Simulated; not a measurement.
# Mg2Sb2Sr, a composed functional: a self-consistent calculation at fixed positions

Program: an electronic-structure code (development build), plane waves with its own PAW datasets. The cell is strained, with displaced atoms. It was generated, and needn't be a real material.

## Input

Lengths are in Å, energies in eV and positions fractional. Keys for the starting density, mixing and convergence are left out.

```yaml
crystal:
  lattice:
    - [4.764023, -0.098382, -0.02103]
    - [-2.467212, 4.272183, -0.036498]
    - [-0.035036, -0.090438, 8.050915]
  atoms:
    - { symbol: Mg, position: [0.229904, 0.595009, 0.630455] }
    - { symbol: Mg, position: [0.654367, 0.346001, 0.399077] }
    - { symbol: Sb, position: [0.356678, 0.638878, 0.25983] }
    - { symbol: Sb, position: [0.623293, 0.333678, 0.7206] }
    - { symbol: Sr, position: [0.968731, 0.979082, 0.029201] }
kpoints:
  mp_grid: { grid: [5, 4, 3], shift: [0.5, 0.5, 0.5] }
magnetization:
  spin_polarized: false
scf:
  occupations: { method: cold, width: 0.0183 }
  lower_state_search: "off"
hamiltonian:
  pseudopotentials: { kind: paw }
  xc: { exchange: r2scan, correlation: pbe }
basis:
  ecutwfc: 500
```

## Result

- Free energy: -20409.1444 eV per cell, -4081.8289 eV per atom (its zero depends on the PAW datasets)
- Energy extrapolated to zero smearing: -20409.1444 eV per cell
- Valence electrons: 60
- k-points at the start of the run: 30
- Spin: not polarised

Electrons near each atom are the smooth valence density's integral over a sphere (radii in Å: Mg 1.40, Sb 1.40, Sr 1.40). The spheres may overlap, only waves up to 11 Å⁻¹ are summed, and the values aren't ionic charges.

| Atom | Electrons |
|---|---|
| Mg 1 | 8.87 |
| Mg 2 | 8.91 |
| Sb 3 | 13.26 |
| Sb 4 | 13.31 |
| Sr 5 | 7.95 |

Long-wave Fourier components of the smooth valence density, as its integral over the cell times exp(-iG·r), in electrons:

| h k l | d, Å | Re | Im |
|---|---|---|---|
| 0 0 1 | 8.049 | -8.78 | -0.50 |
| 1 -1 0 | 4.221 | -6.96 | -0.93 |
| 0 1 0 | 4.220 | -18.0 | -2.39 |
| 1 0 0 | 4.076 | -12.3 | -1.01 |
| 0 0 2 | 4.025 | -13.8 | -5.21 |
| 0 1 -1 | 3.772 | 4.55 | 5.65 |
| 1 -1 1 | 3.743 | 24.0 | -0.12 |
| 1 -1 -1 | 3.734 | -0.12 | 7.06 |
| 0 1 1 | 3.703 | 24.9 | 2.53 |
| 1 0 -1 | 3.664 | 15.9 | -1.11 |
| 1 0 1 | 3.609 | 4.14 | 1.70 |
| 0 1 -2 | 2.946 | 7.01 | -2.33 |
| 1 -1 2 | 2.917 | 14.8 | -1.44 |
| 1 -1 -2 | 2.909 | -0.02 | -3.83 |

This state isn't known to be the ground state.
